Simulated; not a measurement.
# W8Rb2, r2SCAN: a self-consistent calculation at fixed positions

Program: an electronic-structure code (development build), plane waves with its own PAW datasets. The cell is a known structure type with other elements put in, then strained and with its atoms displaced. It was generated, and needn't be a real material.

## Input

Lengths are in Å, energies in eV and positions fractional. Keys for the starting density, mixing and convergence are left out.

```yaml
crystal:
  lattice:
    - [-0.052876, 4.730282, 0.032897]
    - [5.548047, -2.426446, 0.040369]
    - [-1.582544, 2.324097, -8.417955]
  atoms:
    - { symbol: W, position: [0.413297, 0.289116, 0.446729] }
    - { symbol: W, position: [0.588961, 0.747242, 0.528508] }
    - { symbol: W, position: [0.159459, 0.285883, 0.967822] }
    - { symbol: W, position: [0.868343, 0.755549, 0.023363] }
    - { symbol: W, position: [0.123168, 0.907939, 0.680586] }
    - { symbol: W, position: [0.897668, 0.063416, 0.306216] }
    - { symbol: W, position: [0.549878, 0.202293, 0.098763] }
    - { symbol: W, position: [0.448269, 0.767215, 0.886596] }
    - { symbol: Rb, position: [0.195251, 0.649777, 0.264994] }
    - { symbol: Rb, position: [0.846489, 0.376007, 0.724585] }
kpoints:
  mp_grid: { grid: [4, 4, 2], shift: [0.0, 0.0, 0.5] }
magnetization:
  spin_polarized: false
scf:
  occupations: { method: methfessel_paxton, width: 0.1548 }
  lower_state_search: "off"
hamiltonian:
  pseudopotentials: { kind: paw }
  xc: r2scan
basis:
  ecutwfc: 500
```

## Result

- Free energy: -89715.7921 eV per cell, -8971.5792 eV per atom (its zero depends on the PAW datasets)
- Energy extrapolated to zero smearing: -89715.7869 eV per cell
- Valence electrons: 130
- k-points at the start of the run: 16
- Spin: not polarised

Electrons near each atom are the smooth valence density's integral over a sphere (radii in Å: W 1.40, Rb 1.40). The spheres may overlap, only waves up to 11 Å⁻¹ are summed, and the values aren't ionic charges.

| Atom | Electrons |
|---|---|
| W 1 | 12.37 |
| W 2 | 12.49 |
| W 3 | 12.31 |
| W 4 | 12.37 |
| W 5 | 12.20 |
| W 6 | 12.29 |
| W 7 | 12.28 |
| W 8 | 12.38 |
| Rb 9 | 7.67 |
| Rb 10 | 7.66 |

Long-wave Fourier components of the smooth valence density, as its integral over the cell times exp(-iG·r), in electrons:

| h k l | d, Å | Re | Im |
|---|---|---|---|
| 0 0 1 | 8.417 | 8.75 | -0.79 |
| 0 1 0 | 5.418 | 10.5 | 3.60 |
| 0 1 -1 | 5.015 | 12.5 | 1.23 |
| 1 -1 1 | 4.301 | -4.04 | -3.08 |
| 1 0 0 | 4.254 | -3.40 | -2.78 |
| 0 0 2 | 4.209 | 15.1 | 2.26 |
| 0 1 1 | 4.204 | -15.0 | -3.77 |
| 1 -1 0 | 4.168 | 12.8 | 2.34 |
| 1 0 1 | 4.077 | 12.2 | 0.38 |
| 0 1 -2 | 3.683 | -8.80 | 3.16 |
| 1 0 -1 | 3.567 | 1.14 | -1.36 |
| 1 -1 2 | 3.563 | -0.12 | 6.38 |
| 1 -1 -1 | 3.347 | -7.87 | 3.02 |
| 1 0 2 | 3.274 | -10.9 | -1.62 |

This state isn't known to be the ground state.
